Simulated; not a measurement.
# Bi2F4C6, PBE with spin-orbit coupling: a self-consistent calculation at fixed positions

Program: an electronic-structure code (development build), plane waves with its own PAW datasets. The cell is a known structure type with other elements put in, at an estimated volume. It was generated, and needn't be a real material.

## Input

Lengths are in Å, energies in eV and positions fractional. Keys for the starting density, mixing and convergence are left out.

```yaml
crystal:
  lattice:
    - [4.636347, 3.936886, 0.0]
    - [4.636347, -3.936886, 0.0]
    - [0.699584, 0.0, -5.192663]
  atoms:
    - { symbol: Bi, position: [0.23788, 0.23788, 0.38996] }
    - { symbol: Bi, position: [0.76212, 0.76212, 0.61004] }
    - { symbol: F, position: [0.79381, 0.40925, 0.16995] }
    - { symbol: F, position: [0.59075, 0.20619, 0.83005] }
    - { symbol: F, position: [0.20619, 0.59075, 0.83005] }
    - { symbol: F, position: [0.40925, 0.79381, 0.16995] }
    - { symbol: C, position: [0.1071, 0.1071, 0.1751] }
    - { symbol: C, position: [0.8929, 0.8929, 0.8249] }
    - { symbol: C, position: [0.89744, 0.2079, 0.0866] }
    - { symbol: C, position: [0.7921, 0.10256, 0.9134] }
    - { symbol: C, position: [0.10256, 0.7921, 0.9134] }
    - { symbol: C, position: [0.2079, 0.89744, 0.0866] }
kpoints:
  mp_grid: { grid: [3, 3, 4], shift: [0.0, 0.0, 0.5] }
magnetization:
  noncollinear: true
  spin_orbit: true
scf:
  occupations: { method: fermi_dirac }
hamiltonian:
  pseudopotentials: { kind: paw_fr }
  xc: pbe
basis:
  ecutwfc: 420
```

## Result

- Free energy: -29602.5426 eV per cell, -2466.8786 eV per atom (its zero depends on the PAW datasets)
- Energy extrapolated to zero smearing: -29602.5196 eV per cell
- Valence electrons: 82
- k-points at the start of the run: 12
- Spin: spinor wavefunctions, with every site's spin moment under 0.01 μB

Electrons near each atom are the smooth valence density's integral over a sphere (radii in Å: Bi 1.40, F 0.96, C 1.06). The spheres may overlap, only waves up to 11 Å⁻¹ are summed, and the values aren't ionic charges.

| Atom | Electrons |
|---|---|
| Bi 1 | 13.38 |
| Bi 2 | 13.38 |
| F 3 | 6.80 |
| F 4 | 6.80 |
| F 5 | 6.80 |
| F 6 | 6.80 |
| C 7 | 4.92 |
| C 8 | 4.92 |
| C 9 | 4.85 |
| C 10 | 4.85 |
| C 11 | 4.85 |
| C 12 | 4.85 |

Long-wave Fourier components of the smooth valence density, as its integral over the cell times exp(-iG·r), in electrons:

| h k l | d, Å | Re | Im |
|---|---|---|---|
| 0 1 0 | 5.979 | 7.03 | 0.00 |
| 1 0 0 | 5.979 | 7.03 | 0.00 |
| 0 0 1 | 5.193 | 8.14 | 0.00 |
| 1 1 0 | 4.595 | -3.62 | 0.00 |
| 0 1 1 | 4.101 | -10.0 | 0.00 |
| 1 0 1 | 4.101 | -10.0 | 0.00 |
| 1 -1 0 | 3.937 | 4.21 | 0.00 |
| 0 1 -1 | 3.762 | 14.7 | 0.00 |
| 1 0 -1 | 3.762 | 14.7 | 0.00 |
| 1 1 1 | 3.695 | -3.89 | 0.00 |
| 1 1 -1 | 3.233 | 50.8 | 0.00 |
| 1 -1 1 | 3.137 | -21.1 | 0.00 |
| 1 -1 -1 | 3.137 | -21.1 | 0.00 |
| 0 2 0 | 2.990 | -21.6 | 0.00 |

This state isn't known to be the ground state.
